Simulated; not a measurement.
# Cl8SbI3, PBE: a self-consistent calculation at fixed positions

Program: an electronic-structure code (development build), plane waves with its own PAW datasets. The cell is strained, with displaced atoms. It was generated, and needn't be a real material.

## Input

Lengths are in Å, energies in eV and positions fractional. Keys for the starting density, mixing and convergence are left out.

```yaml
crystal:
  lattice:
    - [7.06729, -0.096088, 0.072784]
    - [0.942875, 6.6881, 0.110633]
    - [1.047604, 0.172895, 7.797463]
  atoms:
    - { symbol: Cl, position: [0.477977, 0.232673, 0.912003] }
    - { symbol: Cl, position: [0.50106, 0.753092, 0.076603] }
    - { symbol: Cl, position: [0.842145, 0.227468, 0.508676] }
    - { symbol: Cl, position: [0.172074, 0.772536, 0.516663] }
    - { symbol: Cl, position: [0.706636, 0.693586, 0.436424] }
    - { symbol: Cl, position: [0.27223, 0.289677, 0.556661] }
    - { symbol: Sb, position: [0.008759, 0.494029, 0.506614] }
    - { symbol: I, position: [0.00336, 0.007423, 0.012478] }
    - { symbol: I, position: [0.658553, 0.225598, 0.175076] }
    - { symbol: I, position: [0.353664, 0.765525, 0.831039] }
    - { symbol: Cl, position: [0.109084, 0.471038, 0.20416] }
    - { symbol: Cl, position: [0.886173, 0.537042, 0.803301] }
kpoints:
  mp_grid: { grid: [3, 3, 3], shift: [0.0, 0.0, 0.0] }
magnetization:
  spin_polarized: false
scf:
  occupations: { method: gaussian, width: 0.1167 }
  lower_state_search: "off"
hamiltonian:
  pseudopotentials: { kind: paw }
  xc: pbe
basis:
  ecutwfc: 420
```

## Result

- Free energy: -37662.9130 eV per cell, -3138.5761 eV per atom (its zero depends on the PAW datasets)
- Energy extrapolated to zero smearing: -37662.9130 eV per cell
- Valence electrons: 122
- k-points at the start of the run: 14
- Spin: not polarised

Electrons near each atom are the smooth valence density's integral over a sphere (radii in Å: Cl 1.28, Sb 1.40, I 1.40). The spheres may overlap, only waves up to 11 Å⁻¹ are summed, and the values aren't ionic charges.

| Atom | Electrons |
|---|---|
| Cl 1 | 6.05 |
| Cl 2 | 6.19 |
| Cl 3 | 6.25 |
| Cl 4 | 6.23 |
| Cl 5 | 6.17 |
| Cl 6 | 6.29 |
| Sb 7 | 13.39 |
| I 8 | 14.96 |
| I 9 | 14.85 |
| I 10 | 14.97 |
| Cl 11 | 6.21 |
| Cl 12 | 6.21 |

Long-wave Fourier components of the smooth valence density, as its integral over the cell times exp(-iG·r), in electrons:

| h k l | d, Å | Re | Im |
|---|---|---|---|
| 0 0 1 | 7.782 | 7.06 | 0.12 |
| 1 0 0 | 6.946 | 11.9 | -1.44 |
| 0 1 0 | 6.696 | -7.37 | -0.87 |
| 1 0 1 | 5.576 | 1.63 | -0.73 |
| 0 1 1 | 5.177 | 8.96 | -0.61 |
| 1 1 0 | 5.137 | 11.5 | -2.62 |
| 0 1 -1 | 4.980 | 42.7 | 2.33 |
| 1 0 -1 | 4.861 | -32.6 | 1.19 |
| 1 1 1 | 4.573 | 41.4 | -2.08 |
| 1 -1 0 | 4.556 | -24.9 | 3.18 |
| 1 1 -1 | 4.050 | 14.3 | 1.12 |
| 1 -1 1 | 4.045 | 10.8 | -1.30 |
| 0 0 2 | 3.891 | 21.8 | -2.65 |
| 1 -1 -1 | 3.828 | 7.98 | 0.57 |

This state isn't known to be the ground state.
